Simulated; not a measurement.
# YAuIn, a composed functional: a self-consistent calculation at fixed positions

Program: an electronic-structure code (development build), plane waves with its own PAW datasets. The cell is a crystal's, with a point defect. It was generated, and needn't be a real material.

## Input

Lengths are in Å, energies in eV and positions fractional. Keys for the starting density, mixing and convergence are left out.

```yaml
crystal:
  lattice:
    - [0.027253, 3.559508, 3.528786]
    - [3.532541, 0.019467, 3.536572]
    - [3.524907, 3.55966, 0.027101]
  atoms:
    - { symbol: "Y", position: [0.513574, 0.521183, 0.450058] }
    - { symbol: Au, position: [0.220946, 0.279821, 0.260484] }
    - { symbol: In, position: [0.995377, 0.002664, 0.98952] }
kpoints:
  mp_grid: { grid: [5, 5, 5], shift: [0.5, 0.0, 0.5] }
magnetization:
  spin_polarized: false
scf:
  occupations: { method: fermi_dirac, width: 0.0159 }
  lower_state_search: "off"
hamiltonian:
  pseudopotentials: { kind: paw }
  xc: { exchange: r2scan, correlation: pbe }
basis:
  ecutwfc: 500
```

## Result

- Free energy: -22634.0675 eV per cell, -7544.6892 eV per atom (its zero depends on the PAW datasets)
- Energy extrapolated to zero smearing: -22634.0651 eV per cell
- Valence electrons: 43
- k-points at the start of the run: 63
- Spin: not polarised

Electrons near each atom are the smooth valence density's integral over a sphere (radii in Å: Y 1.40, Au 1.40, In 1.40). The spheres may overlap, only waves up to 11 Å⁻¹ are summed, and the values aren't ionic charges.

| Atom | Electrons |
|---|---|
| Y 1 | 8.68 |
| Au 2 | 17.88 |
| In 3 | 11.37 |

Long-wave Fourier components of the smooth valence density, as its integral over the cell times exp(-iG·r), in electrons:

| h k l | d, Å | Re | Im |
|---|---|---|---|
| 1 1 1 | 4.102 | 3.61 | 14.6 |
| 0 1 0 | 4.072 | -0.09 | -13.5 |
| 0 0 1 | 4.060 | 1.88 | -16.0 |
| 1 0 0 | 4.060 | 5.25 | -13.4 |
| 1 0 1 | 3.550 | 1.24 | 0.64 |
| 1 1 0 | 3.519 | 1.17 | -1.15 |
| 0 1 1 | 3.515 | 1.63 | 4.84 |
| 2 1 1 | 2.506 | 20.0 | 1.80 |
| 1 1 2 | 2.505 | 19.6 | 1.24 |
| 1 2 1 | 2.499 | 19.7 | -2.23 |
| 0 1 -1 | 2.492 | 19.5 | -3.47 |
| 1 -1 0 | 2.491 | 19.3 | 3.96 |
| 1 0 -1 | 2.475 | 19.2 | 0.54 |
| 2 1 2 | 2.145 | 2.40 | -7.90 |

This state isn't known to be the ground state.
